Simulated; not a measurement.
# Mn10C4, a composed functional: a self-consistent calculation at fixed positions

Program: an electronic-structure code (development build), plane waves with its own PAW datasets. The cell is a slab in vacuum. It was generated, and needn't be a real material.

## Input

Lengths are in Å, energies in eV and positions fractional. Keys for the starting density, mixing and convergence are left out.

```yaml
crystal:
  lattice:
    - [5.252008, 0.0, 0.0]
    - [0.002254, 4.706638, 0.0]
    - [0.0, 0.0, 22.1326949]
  atoms:
    - { symbol: Mn, position: [0.615928, 0.099308, 0.41119267] }
    - { symbol: Mn, position: [0.090524, 0.627187, 0.54678334] }
    - { symbol: Mn, position: [0.551148, 0.421968, 0.5528633] }
    - { symbol: Mn, position: [0.055259, 0.929829, 0.38404722] }
    - { symbol: Mn, position: [0.755849, 0.649689, 0.47198444] }
    - { symbol: Mn, position: [0.864759, 0.160875, 0.50064661] }
    - { symbol: Mn, position: [0.342274, 0.959576, 0.49897682] }
    - { symbol: Mn, position: [0.26795, 0.491683, 0.46637759] }
    - { symbol: Mn, position: [0.923734, 0.116921, 0.61595278] }
    - { symbol: Mn, position: [0.371566, 0.890187, 0.61194006] }
    - { symbol: C, position: [0.908204, 0.403072, 0.41366953] }
    - { symbol: C, position: [0.663341, 0.864792, 0.55930157] }
    - { symbol: C, position: [0.166194, 0.256841, 0.55213364] }
    - { symbol: C, position: [0.44697, 0.759228, 0.41134312] }
kpoints:
  mp_grid: { grid: [4, 4, 1], shift: [0.0, 0.5, 0.0] }
magnetization:
  spin_polarized: false
scf:
  occupations: { method: methfessel_paxton, width: 0.0284 }
  lower_state_search: "off"
hamiltonian:
  pseudopotentials: { kind: paw }
  xc:
    exchange: { pbe: { weight: 1.0, kappa: 1.264, mu: 0.1798 } }
    correlation: lda
efield:
  axis: 3
  dipole_correction: true
basis:
  ecutwfc: 420
```

## Result

- Free energy: -40143.3199 eV per cell, -2867.3800 eV per atom (its zero depends on the PAW datasets)
- Energy extrapolated to zero smearing: -40143.3196 eV per cell
- Valence electrons: 166
- k-points at the start of the run: 8
- Spin: not polarised

Electrons near each atom are the smooth valence density's integral over a sphere (radii in Å: Mn 1.40, C 1.06). The spheres may overlap, only waves up to 11 Å⁻¹ are summed, and the values aren't ionic charges.

| Atom | Electrons |
|---|---|
| Mn 1 | 14.99 |
| Mn 2 | 15.50 |
| Mn 3 | 14.83 |
| Mn 4 | 14.06 |
| Mn 5 | 15.27 |
| Mn 6 | 15.17 |
| Mn 7 | 15.16 |
| Mn 8 | 15.25 |
| Mn 9 | 14.44 |
| Mn 10 | 14.61 |
| C 11 | 3.63 |
| C 12 | 3.76 |
| C 13 | 4.08 |
| C 14 | 3.79 |

Long-wave Fourier components of the smooth valence density, as its integral over the cell times exp(-iG·r), in electrons:

| h k l | d, Å | Re | Im |
|---|---|---|---|
| 0 0 1 | 22.133 | -148 | 3.71 |
| 0 0 2 | 11.066 | 101 | -5.35 |
| 0 0 3 | 7.378 | -46.2 | 4.26 |
| 0 0 4 | 5.533 | 4.40 | -1.56 |
| 1 0 0 | 5.252 | 3.69 | -2.40 |
| 1 0 1 | 5.110 | 2.60 | 0.38 |
| 1 0 -1 | 5.110 | -5.87 | 3.35 |
| 1 0 2 | 4.745 | -10.4 | 0.78 |
| 1 0 -2 | 4.745 | 4.49 | -2.17 |
| 0 1 0 | 4.707 | 19.1 | 3.35 |
| 0 1 1 | 4.604 | -9.58 | -3.71 |
| 0 1 -1 | 4.604 | -13.6 | -2.08 |
| 0 0 5 | 4.426 | 13.1 | -0.86 |
| 0 1 2 | 4.331 | -9.34 | 4.07 |

This state isn't known to be the ground state.
